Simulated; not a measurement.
# IrY, a composed functional: a self-consistent calculation at fixed positions

Program: an electronic-structure code (development build), plane waves with its own PAW datasets. The cell is a known structure type with other elements put in, at an estimated volume. It was generated, and needn't be a real material.

## Input

Lengths are in Å, energies in eV and positions fractional. Keys for the starting density, mixing and convergence are left out.

```yaml
crystal:
  lattice:
    - [1.56658193, 2.71339849, 0.0]
    - [-1.56658193, 2.71339849, 0.0]
    - [0.0, 0.0, 5.20041335]
  atoms:
    - { symbol: Ir, position: [0.0, 0.0, 0.0], spin: 1.0 }
    - { symbol: "Y", position: [0.3333, 0.3334, 0.5] }
kpoints:
  mp_grid: { grid: [7, 7, 4], shift: [0, 0, 0] }
magnetization:
  spin_polarized: true
scf:
  occupations: { method: methfessel_paxton, width: 0.1867 }
hamiltonian:
  pseudopotentials: { kind: paw }
  xc: { exchange: pbesol, correlation: pbesol, exx: { coeff: 0.359 } }
basis:
  ecutwfc: 420
```

## Result

- Free energy: -15671.2144 eV per cell, -7835.6072 eV per atom (its zero depends on the PAW datasets)
- Energy extrapolated to zero smearing: -15671.2142 eV per cell
- Valence electrons: 28
- k-points at the start of the run: 48
- Spin: collinear, with every site's spin moment under 0.01 μB

Electrons near each atom are the smooth valence density's integral over a sphere (radii in Å: Ir 1.40, Y 1.40). The spheres may overlap, only waves up to 11 Å⁻¹ are summed, and the values aren't ionic charges.

| Atom | Electrons |
|---|---|
| Ir 1 | 15.64 |
| Y 2 | 8.97 |

Long-wave Fourier components of the smooth valence density, as its integral over the cell times exp(-iG·r), in electrons:

| h k l | d, Å | Re | Im |
|---|---|---|---|
| 0 0 1 | 5.200 | 5.97 | 0.00 |
| 0 1 0 | 2.713 | 6.69 | -4.00 |
| 1 0 0 | 2.713 | 6.69 | -4.00 |
| 1 1 0 | 2.713 | 6.69 | 4.00 |
| 0 0 2 | 2.600 | 12.7 | 0.00 |
| 0 1 1 | 2.406 | 9.50 | 3.40 |
| 0 1 -1 | 2.406 | 9.50 | 3.40 |
| 1 0 1 | 2.406 | 9.50 | 3.40 |
| 1 0 -1 | 2.406 | 9.50 | 3.40 |
| 1 1 1 | 2.406 | 9.50 | -3.40 |
| 1 1 -1 | 2.406 | 9.50 | -3.40 |
| 0 1 2 | 1.877 | 3.75 | -2.20 |
| 0 1 -2 | 1.877 | 3.75 | -2.20 |
| 1 0 2 | 1.877 | 3.75 | -2.20 |

This state isn't known to be the ground state.
